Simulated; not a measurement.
# LiGa2Pd, PBE: a self-consistent calculation at fixed positions

Program: an electronic-structure code (development build), plane waves with its own PAW datasets. The cell is strained, with displaced atoms. It was generated, and needn't be a real material.

## Input

Lengths are in Å, energies in eV and positions fractional. Keys for the starting density, mixing and convergence are left out.

```yaml
crystal:
  lattice:
    - [-0.01755, 2.975629, 2.908058]
    - [3.045172, -0.072282, 2.96279]
    - [3.083135, 3.068323, -0.110245]
  atoms:
    - { symbol: Li, position: [0.993618, 0.014488, 0.007868] }
    - { symbol: Ga, position: [0.260946, 0.243353, 0.243159] }
    - { symbol: Ga, position: [0.733351, 0.759809, 0.751865] }
    - { symbol: Pd, position: [0.509323, 0.481739, 0.487486] }
kpoints:
  mp_grid: { grid: [5, 5, 5], shift: [0.5, 0.0, 0.0] }
magnetization:
  spin_polarized: false
scf:
  occupations: { method: fermi_dirac }
  lower_state_search: "off"
hamiltonian:
  pseudopotentials: { kind: paw }
  xc: pbe
basis:
  ecutwfc: 420
```

## Result

- Free energy: -14745.5292 eV per cell, -3686.3823 eV per atom (its zero depends on the PAW datasets)
- Energy extrapolated to zero smearing: -14745.5130 eV per cell
- Valence electrons: 47
- k-points at the start of the run: 63
- Spin: not polarised

Electrons near each atom are the smooth valence density's integral over a sphere (radii in Å: Li 1.40, Ga 1.40, Pd 1.40). The spheres may overlap, only waves up to 11 Å⁻¹ are summed, and the values aren't ionic charges.

| Atom | Electrons |
|---|---|
| Li 1 | 3.09 |
| Ga 2 | 12.17 |
| Ga 3 | 12.15 |
| Pd 4 | 17.53 |

Long-wave Fourier components of the smooth valence density, as its integral over the cell times exp(-iG·r), in electrons:

| h k l | d, Å | Re | Im |
|---|---|---|---|
| 0 0 1 | 3.603 | -10.6 | -1.15 |
| 0 1 0 | 3.544 | -9.94 | -1.72 |
| 1 0 0 | 3.458 | -12.5 | 0.81 |
| 1 1 1 | 3.431 | -10.6 | -1.95 |
| 0 1 1 | 3.072 | -4.80 | 1.91 |
| 1 0 1 | 3.055 | -4.58 | -0.40 |
| 1 1 0 | 2.987 | -4.65 | 0.41 |
| 0 1 -1 | 2.196 | 24.7 | -0.14 |
| 1 1 2 | 2.173 | 24.3 | 2.10 |
| 1 0 -1 | 2.161 | 24.2 | -0.95 |
| 1 -1 0 | 2.160 | 24.1 | -0.81 |
| 1 2 1 | 2.123 | 23.7 | 1.88 |
| 2 1 1 | 2.080 | 23.4 | 1.09 |
| 1 0 2 | 1.874 | -4.73 | -0.71 |

This state isn't known to be the ground state.
